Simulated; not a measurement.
# B2Pd6Nd2, r2SCAN: a self-consistent calculation at fixed positions

Program: an electronic-structure code (development build), plane waves with its own PAW datasets. The cell is a slab in vacuum. It was generated, and needn't be a real material.

## Input

Lengths are in Å, energies in eV and positions fractional. Keys for the starting density, mixing and convergence are left out.

```yaml
crystal:
  lattice:
    - [4.227935, 0.0, 0.0]
    - [-0.017921, 4.255182, 0.0]
    - [0.0, 0.0, 23.52315744]
  atoms:
    - { symbol: B, position: [0.497541, 0.469165, 0.45409522] }
    - { symbol: B, position: [0.503791, 0.484261, 0.63359621] }
    - { symbol: Pd, position: [0.995166, 0.511548, 0.45404443] }
    - { symbol: Pd, position: [0.99534, 0.483092, 0.63865395] }
    - { symbol: Pd, position: [0.499791, 0.493205, 0.36134605] }
    - { symbol: Pd, position: [0.48429, 0.506504, 0.54247568] }
    - { symbol: Pd, position: [0.498513, 0.968316, 0.4523066] }
    - { symbol: Pd, position: [0.496472, 0.985643, 0.63735799] }
    - { symbol: Nd, position: [0.993426, 0.02513, 0.36145694] }
    - { symbol: Nd, position: [0.987506, 0.979106, 0.54842223] }
kpoints:
  mp_grid: { grid: [4, 4, 1], shift: [0.0, 0.0, 0.0] }
magnetization:
  spin_polarized: false
scf:
  occupations: { method: gaussian, width: 0.1062 }
  lower_state_search: standard
hamiltonian:
  pseudopotentials: { kind: paw }
  xc: r2scan
efield:
  axis: 3
  dipole_correction: true
  amplitude: -0.095
basis:
  ecutwfc: 500
```

## Result

- Free energy: -56914.6805 eV per cell, -5691.4681 eV per atom (its zero depends on the PAW datasets)
- Energy extrapolated to zero smearing: -56914.5669 eV per cell
- Valence electrons: 142
- k-points at the start of the run: 10
- Spin: not polarised

Electrons near each atom are the smooth valence density's integral over a sphere (radii in Å: B 1.15, Pd 1.40, Nd 1.40). The spheres may overlap, only waves up to 11 Å⁻¹ are summed, and the values aren't ionic charges.

| Atom | Electrons |
|---|---|
| B 1 | 3.17 |
| B 2 | 2.97 |
| Pd 3 | 17.58 |
| Pd 4 | 17.40 |
| Pd 5 | 17.39 |
| Pd 6 | 17.59 |
| Pd 7 | 17.57 |
| Pd 8 | 17.40 |
| Nd 9 | 11.53 |
| Nd 10 | 11.58 |

Long-wave Fourier components of the smooth valence density, as its integral over the cell times exp(-iG·r), in electrons:

| h k l | d, Å | Re | Im |
|---|---|---|---|
| 0 0 1 | 23.523 | -113 | 2.91 |
| 0 0 2 | 11.762 | 46.0 | -2.54 |
| 0 0 3 | 7.841 | 13.8 | -2.18 |
| 0 0 4 | 5.881 | -33.3 | 9.03 |
| 0 0 5 | 4.705 | 13.6 | -13.8 |
| 0 1 0 | 4.255 | -14.8 | 2.80 |
| 1 0 0 | 4.228 | -14.4 | 0.11 |
| 0 1 1 | 4.187 | 11.2 | -1.30 |
| 0 1 -1 | 4.187 | 12.6 | -5.57 |
| 1 0 1 | 4.161 | 12.0 | 2.53 |
| 1 0 -1 | 4.161 | 11.3 | -2.38 |
| 0 1 2 | 4.001 | -4.71 | 2.39 |
| 0 1 -2 | 4.001 | -5.92 | 6.96 |
| 1 0 2 | 3.979 | -5.82 | -3.03 |

This state isn't known to be the ground state.
